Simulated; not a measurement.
# SrHGeGa, BLYP: a self-consistent calculation at fixed positions

Program: an electronic-structure code (development build), plane waves with its own PAW datasets. The cell is strained, with displaced atoms. It was generated, and needn't be a real material.

## Input

Lengths are in Å, energies in eV and positions fractional. Keys for the starting density, mixing and convergence are left out.

```yaml
crystal:
  lattice:
    - [4.29432, -0.024448, 0.00636]
    - [-2.168333, 3.732577, 0.019028]
    - [0.007486, 0.03018, 5.081905]
  atoms:
    - { symbol: Sr, position: [0.987363, 0.978429, 0.011422] }
    - { symbol: H, position: [0.639497, 0.306154, 0.95528] }
    - { symbol: Ge, position: [0.320239, 0.654508, 0.445443] }
    - { symbol: Ga, position: [0.723866, 0.364752, 0.577088] }
kpoints:
  mp_grid: { grid: [5, 5, 4], shift: [0.0, 0.0, 0.0] }
magnetization:
  spin_polarized: false
scf:
  occupations: { method: fermi_dirac }
  lower_state_search: "off"
hamiltonian:
  pseudopotentials: { kind: paw }
  xc: blyp
basis:
  ecutwfc: 420
```

## Result

- Free energy: -11672.0933 eV per cell, -2918.0233 eV per atom (its zero depends on the PAW datasets)
- Energy extrapolated to zero smearing: -11672.0870 eV per cell
- Valence electrons: 38
- k-points at the start of the run: 51
- Spin: not polarised

Electrons near each atom are the smooth valence density's integral over a sphere (radii in Å: Sr 1.40, H 0.66, Ge 1.40, Ga 1.40). The spheres may overlap, only waves up to 11 Å⁻¹ are summed, and the values aren't ionic charges.

| Atom | Electrons |
|---|---|
| Sr 1 | 8.06 |
| H 2 | 0.67 |
| Ge 3 | 13.06 |
| Ga 4 | 12.14 |

Long-wave Fourier components of the smooth valence density, as its integral over the cell times exp(-iG·r), in electrons:

| h k l | d, Å | Re | Im |
|---|---|---|---|
| 0 0 1 | 5.082 | -13.3 | 0.86 |
| 1 -1 0 | 3.738 | -6.61 | 0.54 |
| 0 1 0 | 3.720 | -7.43 | 1.40 |
| 1 0 0 | 3.701 | -1.19 | 1.19 |
| 0 1 1 | 3.019 | 21.0 | -2.91 |
| 1 -1 -1 | 3.016 | 7.71 | -1.13 |
| 1 -1 1 | 3.006 | 20.3 | -4.01 |
| 1 0 1 | 3.004 | 2.07 | 1.53 |
| 0 1 -1 | 2.985 | 8.62 | -0.24 |
| 1 0 -1 | 2.979 | 16.6 | 0.99 |
| 0 0 2 | 2.541 | 15.6 | -1.51 |
| 1 -2 0 | 2.158 | 18.3 | -0.89 |
| 2 -1 0 | 2.147 | 17.2 | -2.79 |
| 1 1 0 | 2.137 | 16.8 | -1.87 |

This state isn't known to be the ground state.
